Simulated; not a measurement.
# LaS2Rb, r2SCAN: a self-consistent calculation at fixed positions

Program: an electronic-structure code (development build), plane waves with its own PAW datasets. The cell is a known structure type with other elements put in, at an estimated volume. It was generated, and needn't be a real material.

## Input

Lengths are in Å, energies in eV and positions fractional. Keys for the starting density, mixing and convergence are left out.

```yaml
crystal:
  lattice:
    - [2.107566, 3.650409, 0.0]
    - [-2.107566, 3.650409, 0.0]
    - [0.0, -2.433606, 7.759456]
  atoms:
    - { symbol: La, position: [0.5, 0.5, 0.5] }
    - { symbol: S, position: [0.2321, 0.2321, 0.6963] }
    - { symbol: S, position: [0.7679, 0.7679, 0.3037] }
    - { symbol: Rb, position: [0.0, 0.0, 0.0] }
kpoints:
  mp_grid: { grid: [5, 5, 3], shift: [0.0, 0.0, 0.0] }
magnetization:
  spin_polarized: false
scf:
  occupations: { method: fermi_dirac, width: 0.0201 }
  lower_state_search: "off"
hamiltonian:
  pseudopotentials: { kind: paw }
  xc: r2scan
basis:
  ecutwfc: 500
```

## Result

- Free energy: -11362.9814 eV per cell, -2840.7453 eV per atom (its zero depends on the PAW datasets)
- Energy extrapolated to zero smearing: -11362.9814 eV per cell
- Valence electrons: 32
- k-points at the start of the run: 24
- Spin: not polarised

Electrons near each atom are the smooth valence density's integral over a sphere (radii in Å: La 1.40, S 1.32, Rb 1.40). The spheres may overlap, only waves up to 11 Å⁻¹ are summed, and the values aren't ionic charges.

| Atom | Electrons |
|---|---|
| La 1 | 8.17 |
| S 2 | 5.40 |
| S 3 | 5.40 |
| Rb 4 | 7.47 |

Long-wave Fourier components of the smooth valence density, as its integral over the cell times exp(-iG·r), in electrons:

| h k l | d, Å | Re | Im |
|---|---|---|---|
| 0 0 1 | 7.760 | -5.01 | 0.00 |
| 0 0 2 | 3.880 | 5.09 | 0.00 |
| 1 1 -1 | 3.606 | 0.76 | 0.00 |
| 0 1 0 | 3.606 | 0.76 | 0.00 |
| 1 0 0 | 3.606 | 0.76 | 0.00 |
| 0 1 -1 | 3.483 | 3.31 | 0.00 |
| 1 0 -1 | 3.483 | 3.31 | 0.00 |
| 1 1 0 | 3.483 | 3.31 | 0.00 |
| 0 1 1 | 3.092 | 13.7 | 0.00 |
| 1 0 1 | 3.092 | 13.7 | 0.00 |
| 1 1 -2 | 3.092 | 13.7 | 0.00 |
| 0 1 -2 | 2.873 | 2.89 | 0.00 |
| 1 0 -2 | 2.873 | 2.89 | 0.00 |
| 1 1 1 | 2.873 | 2.89 | 0.00 |

This state isn't known to be the ground state.
